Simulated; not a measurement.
# Si4Cs2, r2SCAN: a self-consistent calculation at fixed positions

Program: an electronic-structure code (development build), plane waves with its own PAW datasets. The cell is a known structure type with other elements put in, then strained and with its atoms displaced. It was generated, and needn't be a real material.

## Input

Lengths are in Å, energies in eV and positions fractional. Keys for the starting density, mixing and convergence are left out.

```yaml
crystal:
  lattice:
    - [6.553323, 0.06186, 0.041981]
    - [0.038155, 4.055913, 0.011437]
    - [0.036558, 0.016148, 5.678913]
  atoms:
    - { symbol: Si, position: [0.065044, 0.244601, 0.641581] }
    - { symbol: Si, position: [0.439635, 0.250682, 0.64167] }
    - { symbol: Si, position: [0.560618, 0.746345, 0.366575] }
    - { symbol: Si, position: [0.932757, 0.751024, 0.363928] }
    - { symbol: Cs, position: [0.254167, 0.249154, 0.15142] }
    - { symbol: Cs, position: [0.744645, 0.760172, 0.851533] }
kpoints:
  mp_grid: { grid: [3, 5, 3], shift: [0.5, 0.5, 0.0] }
magnetization:
  spin_polarized: false
scf:
  occupations: { method: gaussian, width: 0.0543 }
  lower_state_search: "off"
hamiltonian:
  pseudopotentials: { kind: paw }
  xc: r2scan
basis:
  ecutwfc: 500
```

## Result

- Free energy: -13921.9236 eV per cell, -2320.3206 eV per atom (its zero depends on the PAW datasets)
- Energy extrapolated to zero smearing: -13921.9183 eV per cell
- Valence electrons: 34
- k-points at the start of the run: 23
- Spin: not polarised

Electrons near each atom are the smooth valence density's integral over a sphere (radii in Å: Si 1.40, Cs 1.40). The spheres may overlap, only waves up to 11 Å⁻¹ are summed, and the values aren't ionic charges.

| Atom | Electrons |
|---|---|
| Si 1 | 3.19 |
| Si 2 | 3.23 |
| Si 3 | 3.24 |
| Si 4 | 3.20 |
| Cs 5 | 6.82 |
| Cs 6 | 6.82 |

Long-wave Fourier components of the smooth valence density, as its integral over the cell times exp(-iG·r), in electrons:

| h k l | d, Å | Re | Im |
|---|---|---|---|
| 1 0 0 | 6.552 | -0.50 | 0.04 |
| 0 0 1 | 5.678 | 0.12 | 0.09 |
| 1 0 1 | 4.319 | -5.79 | -0.04 |
| 1 0 -1 | 4.264 | 5.50 | 0.05 |
| 0 1 0 | 4.055 | 0.35 | -0.01 |
| 1 1 0 | 3.478 | -10.1 | 0.16 |
| 1 -1 0 | 3.420 | 9.96 | 0.23 |
| 0 1 1 | 3.309 | -1.27 | 0.17 |
| 0 1 -1 | 3.292 | 1.53 | -0.26 |
| 2 0 0 | 3.276 | -3.10 | -0.03 |
| 1 1 1 | 2.981 | -2.55 | 0.15 |
| 1 1 -1 | 2.951 | -2.43 | 0.08 |
| 1 -1 1 | 2.932 | 2.12 | 0.08 |
| 1 -1 -1 | 2.927 | 2.63 | 0.13 |

This state isn't known to be the ground state.
